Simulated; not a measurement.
# Ru2As4, PBEsol with spin-orbit coupling: a self-consistent calculation at fixed positions

Program: an electronic-structure code (development build), plane waves with its own PAW datasets. The cell is strained, with displaced atoms. It was generated, and needn't be a real material.

## Input

Lengths are in Å, energies in eV and positions fractional. Keys for the starting density, mixing and convergence are left out.

```yaml
crystal:
  lattice:
    - [5.440425, -0.083303, 0.104494]
    - [-0.094898, 6.399861, 0.039627]
    - [0.057147, 0.019024, 2.997586]
  atoms:
    - { symbol: Ru, position: [0.985865, 0.994677, 0.085159], spin: 2, spin_axis: [0.01906, 0.00635, 0.9998] }
    - { symbol: Ru, position: [0.475042, 0.522322, 0.517002], spin: 2, spin_axis: [0.01906, 0.00635, 0.9998] }
    - { symbol: As, position: [0.173086, 0.395762, 0.001979] }
    - { symbol: As, position: [0.84935, 0.640989, 0.039273] }
    - { symbol: As, position: [0.620508, 0.126128, 0.47754] }
    - { symbol: As, position: [0.303987, 0.838774, 0.46448] }
kpoints:
  mp_grid: { grid: [4, 3, 6], shift: [0.0, 0.5, 0.5] }
magnetization:
  noncollinear: true
  spin_orbit: true
scf:
  occupations: { method: fermi_dirac, width: 0.0126 }
hamiltonian:
  pseudopotentials: { kind: paw_fr }
  xc: pbesol
basis:
  ecutwfc: 420
```

## Result

- Free energy: -30889.5879 eV per cell, -5148.2647 eV per atom (its zero depends on the PAW datasets)
- Energy extrapolated to zero smearing: -30889.5875 eV per cell
- Valence electrons: 92
- k-points at the start of the run: 72
- Spin: spinor wavefunctions, with every site's spin moment under 0.01 μB

Electrons near each atom are the smooth valence density's integral over a sphere (radii in Å: Ru 1.40, As 1.40). The spheres may overlap, only waves up to 11 Å⁻¹ are summed, and the values aren't ionic charges.

| Atom | Electrons |
|---|---|
| Ru 1 | 15.28 |
| Ru 2 | 15.55 |
| As 3 | 14.41 |
| As 4 | 14.27 |
| As 5 | 14.05 |
| As 6 | 14.45 |

Long-wave Fourier components of the smooth valence density, as its integral over the cell times exp(-iG·r), in electrons:

| h k l | d, Å | Re | Im |
|---|---|---|---|
| 0 1 0 | 6.397 | -2.46 | 6.52 |
| 1 0 0 | 5.436 | -0.02 | -5.21 |
| 1 -1 0 | 4.206 | 5.46 | 1.52 |
| 1 1 0 | 4.081 | 8.58 | 8.48 |
| 0 2 0 | 3.199 | 15.8 | -3.26 |
| 0 0 1 | 2.996 | -1.28 | -10.1 |
| 1 -2 0 | 2.794 | -27.9 | -6.50 |
| 0 1 1 | 2.727 | -5.79 | -6.69 |
| 1 2 0 | 2.721 | 31.1 | 5.43 |
| 2 0 0 | 2.718 | 1.79 | 2.02 |
| 0 1 -1 | 2.699 | -10.9 | 5.09 |
| 1 0 1 | 2.667 | 36.3 | -1.74 |
| 1 0 -1 | 2.582 | 32.8 | 8.11 |
| 2 -1 0 | 2.529 | 25.1 | 0.03 |

This state isn't known to be the ground state.
